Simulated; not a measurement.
# O8Cu2Al4, r2SCAN: a self-consistent calculation at fixed positions

Program: an electronic-structure code (development build), plane waves with its own PAW datasets. The cell matches entry 1538458 of the Crystallography Open Database, at 1.022 times its volume per atom.

## Input

Lengths are in Å, energies in eV and positions fractional. Keys for the starting density, mixing and convergence are left out.

```yaml
crystal:
  lattice:
    - [0.0, 4.06684555, 4.06684555]
    - [4.06684555, 0.0, 4.06684555]
    - [4.06684555, 4.06684555, 0.0]
  atoms:
    - { symbol: O, position: [0.375, 0.375, 0.375] }
    - { symbol: O, position: [0.375, 0.875, 0.875] }
    - { symbol: O, position: [0.375, 0.375, 0.875] }
    - { symbol: O, position: [0.875, 0.375, 0.875] }
    - { symbol: O, position: [0.875, 0.375, 0.375] }
    - { symbol: O, position: [0.875, 0.875, 0.875] }
    - { symbol: O, position: [0.375, 0.875, 0.375] }
    - { symbol: O, position: [0.875, 0.875, 0.375] }
    - { symbol: Cu, position: [0.0, 0.0, 0.0] }
    - { symbol: Cu, position: [0.25, 0.25, 0.25] }
    - { symbol: Al, position: [0.625, 0.625, 0.625] }
    - { symbol: Al, position: [0.125, 0.625, 0.625] }
    - { symbol: Al, position: [0.625, 0.625, 0.125] }
    - { symbol: Al, position: [0.625, 0.125, 0.625] }
kpoints:
  mp_grid: { grid: [4, 4, 4], shift: [0.0, 0.0, 0.0] }
magnetization:
  spin_polarized: false
scf:
  occupations: { method: fermi_dirac }
  lower_state_search: "off"
hamiltonian:
  pseudopotentials: { kind: paw }
  xc: r2scan
basis:
  ecutwfc: 500
```

## Result

- Free energy: -19981.1996 eV per cell, -1427.2285 eV per atom (its zero depends on the PAW datasets)
- Energy extrapolated to zero smearing: -19981.0476 eV per cell
- Valence electrons: 98
- k-points at the start of the run: 8
- Spin: not polarised

Electrons near each atom are the smooth valence density's integral over a sphere (radii in Å: O 0.95, Cu 1.40, Al 1.40). The spheres may overlap, only waves up to 11 Å⁻¹ are summed, and the values aren't ionic charges.

| Atom | Electrons |
|---|---|
| O 1 | 5.85 |
| O 2 | 5.85 |
| O 3 | 5.85 |
| O 4 | 5.85 |
| O 5 | 5.85 |
| O 6 | 5.85 |
| O 7 | 5.85 |
| O 8 | 5.85 |
| Cu 9 | 20.56 |
| Cu 10 | 20.56 |
| Al 11 | 2.82 |
| Al 12 | 2.82 |
| Al 13 | 2.82 |
| Al 14 | 2.82 |

Long-wave Fourier components of the smooth valence density, as its integral over the cell times exp(-iG·r), in electrons:

| h k l | d, Å | Re | Im |
|---|---|---|---|
| 0 0 1 | 4.696 | 14.8 | -14.8 |
| 0 1 0 | 4.696 | 14.8 | -14.8 |
| 1 0 0 | 4.696 | 14.8 | -14.8 |
| 1 1 1 | 4.696 | 14.8 | 14.8 |
| 0 1 -1 | 2.876 | 28.3 | 0.00 |
| 1 0 -1 | 2.876 | 28.3 | 0.00 |
| 1 1 2 | 2.876 | 28.3 | 0.00 |
| 1 2 1 | 2.876 | 28.3 | 0.00 |
| 1 -1 0 | 2.876 | 28.3 | 0.00 |
| 2 1 1 | 2.876 | 28.3 | 0.00 |
| 0 1 2 | 2.452 | 13.2 | 13.2 |
| 0 2 1 | 2.452 | 13.2 | 13.2 |
| 1 0 2 | 2.452 | 13.2 | 13.2 |
| 1 1 -1 | 2.452 | 13.2 | -13.2 |

This state isn't known to be the ground state.
